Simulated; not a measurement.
# Cs3AlF6, PBE: a self-consistent calculation at fixed positions

Program: an electronic-structure code (development build), plane waves with its own PAW datasets. The cell is strained, with displaced atoms. It was generated, and needn't be a real material.

## Input

Lengths are in Å, energies in eV and positions fractional. Keys for the starting density, mixing and convergence are left out.

```yaml
crystal:
  lattice:
    - [0.130092, 4.431157, 4.848995]
    - [4.678227, 0.115222, 4.863865]
    - [4.630453, 4.398253, 0.162996]
  atoms:
    - { symbol: Cs, position: [0.248212, 0.264698, 0.252779] }
    - { symbol: Cs, position: [0.77274, 0.763124, 0.744485] }
    - { symbol: Cs, position: [0.984839, 0.01737, 0.97954] }
    - { symbol: Al, position: [0.483665, 0.505892, 0.477477] }
    - { symbol: F, position: [0.330879, 0.688193, 0.296424] }
    - { symbol: F, position: [0.277686, 0.732845, 0.698257] }
    - { symbol: F, position: [0.730788, 0.255413, 0.680067] }
    - { symbol: F, position: [0.685744, 0.307066, 0.300195] }
    - { symbol: F, position: [0.289803, 0.324573, 0.697012] }
    - { symbol: F, position: [0.688043, 0.650238, 0.307102] }
kpoints:
  mp_grid: { grid: [4, 4, 4], shift: [0.0, 0.5, 0.5] }
magnetization:
  spin_polarized: false
scf:
  occupations: { method: fermi_dirac }
  lower_state_search: "off"
hamiltonian:
  pseudopotentials: { kind: paw }
  xc: pbe
basis:
  ecutwfc: 420
```

## Result

- Free energy: -22411.7773 eV per cell, -2241.1777 eV per atom (its zero depends on the PAW datasets)
- Energy extrapolated to zero smearing: -22411.7773 eV per cell
- Valence electrons: 72
- k-points at the start of the run: 32
- Spin: not polarised

Electrons near each atom are the smooth valence density's integral over a sphere (radii in Å: Cs 1.40, Al 1.40, F 0.96). The spheres may overlap, only waves up to 11 Å⁻¹ are summed, and the values aren't ionic charges.

| Atom | Electrons |
|---|---|
| Cs 1 | 6.69 |
| Cs 2 | 6.70 |
| Cs 3 | 6.78 |
| Al 4 | 6.71 |
| F 5 | 6.91 |
| F 6 | 6.71 |
| F 7 | 6.75 |
| F 8 | 6.80 |
| F 9 | 6.76 |
| F 10 | 6.81 |

Long-wave Fourier components of the smooth valence density, as its integral over the cell times exp(-iG·r), in electrons:

| h k l | d, Å | Re | Im |
|---|---|---|---|
| 1 1 1 | 5.424 | -12.0 | -0.73 |
| 0 1 0 | 5.241 | -8.18 | -1.24 |
| 1 0 0 | 5.229 | -6.46 | 0.48 |
| 0 0 1 | 5.182 | -9.18 | 0.25 |
| 1 1 0 | 4.770 | 13.6 | 0.10 |
| 0 1 1 | 4.586 | 9.97 | 6.42 |
| 1 0 1 | 4.355 | 11.5 | 5.45 |
| 1 2 1 | 3.370 | 6.82 | 1.20 |
| 2 1 1 | 3.269 | 6.65 | 0.25 |
| 1 0 -1 | 3.246 | 3.59 | -5.53 |
| 1 1 2 | 3.186 | 4.44 | 0.50 |
| 0 1 -1 | 3.166 | 5.00 | -4.68 |
| 1 -1 0 | 3.131 | 2.53 | 1.99 |
| 2 2 1 | 2.904 | 5.26 | 2.73 |

This state isn't known to be the ground state.
